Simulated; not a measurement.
# Cl4NiLi2, r2SCAN: a self-consistent calculation at fixed positions

Program: an electronic-structure code (development build), plane waves with its own PAW datasets. The cell is a known structure type with other elements put in, then strained and with its atoms displaced. It was generated, and needn't be a real material.

## Input

Lengths are in Å, energies in eV and positions fractional. Keys for the starting density, mixing and convergence are left out.

```yaml
crystal:
  lattice:
    - [6.028273, 0.025592, -0.068313]
    - [0.025592, 6.341863, 0.101344]
    - [-0.040332, 0.059834, 3.680776]
  atoms:
    - { symbol: Cl, position: [0.225128, 0.266855, 0.965358] }
    - { symbol: Cl, position: [0.784478, 0.221308, 0.023554] }
    - { symbol: Cl, position: [0.74101, 0.745954, 0.99086] }
    - { symbol: Cl, position: [0.235175, 0.769463, 0.987201] }
    - { symbol: Ni, position: [0.998189, 0.997419, 0.919412] }
    - { symbol: Li, position: [0.00059, 0.535872, 0.461352] }
    - { symbol: Li, position: [0.524125, 0.001067, 0.490609] }
kpoints:
  mp_grid: { grid: [3, 3, 5], shift: [0.0, 0.5, 0.0] }
magnetization:
  spin_polarized: false
scf:
  occupations: { method: fermi_dirac }
  lower_state_search: "off"
hamiltonian:
  pseudopotentials: { kind: paw }
  xc: r2scan
basis:
  ecutwfc: 500
```

## Result

- Free energy: -10598.1453 eV per cell, -1514.0208 eV per atom (its zero depends on the PAW datasets)
- Energy extrapolated to zero smearing: -10598.1437 eV per cell
- Valence electrons: 52
- k-points at the start of the run: 23
- Spin: not polarised

Electrons near each atom are the smooth valence density's integral over a sphere (radii in Å: Cl 1.28, Ni 1.38, Li 1.40). The spheres may overlap, only waves up to 11 Å⁻¹ are summed, and the values aren't ionic charges.

| Atom | Electrons |
|---|---|
| Cl 1 | 6.27 |
| Cl 2 | 6.48 |
| Cl 3 | 6.27 |
| Cl 4 | 6.41 |
| Ni 5 | 18.41 |
| Li 6 | 2.34 |
| Li 7 | 2.31 |

Long-wave Fourier components of the smooth valence density, as its integral over the cell times exp(-iG·r), in electrons:

| h k l | d, Å | Re | Im |
|---|---|---|---|
| 0 1 0 | 6.339 | 17.8 | 0.87 |
| 1 0 0 | 6.027 | 19.0 | 0.48 |
| 1 1 0 | 4.387 | 11.4 | 0.28 |
| 1 -1 0 | 4.349 | 11.6 | 2.11 |
| 0 0 1 | 3.679 | 26.6 | 7.47 |
| 0 1 1 | 3.227 | 12.6 | 6.87 |
| 1 0 -1 | 3.172 | 12.3 | -6.45 |
| 0 2 0 | 3.170 | 2.60 | -0.20 |
| 0 1 -1 | 3.138 | 12.9 | -6.84 |
| 1 0 1 | 3.109 | 14.9 | 6.20 |
| 2 0 0 | 3.014 | 3.46 | -0.94 |
| 1 -1 -1 | 2.863 | 15.0 | -6.50 |
| 1 1 1 | 2.827 | 14.8 | 4.87 |
| 1 2 0 | 2.816 | 14.5 | 0.12 |

This state isn't known to be the ground state.
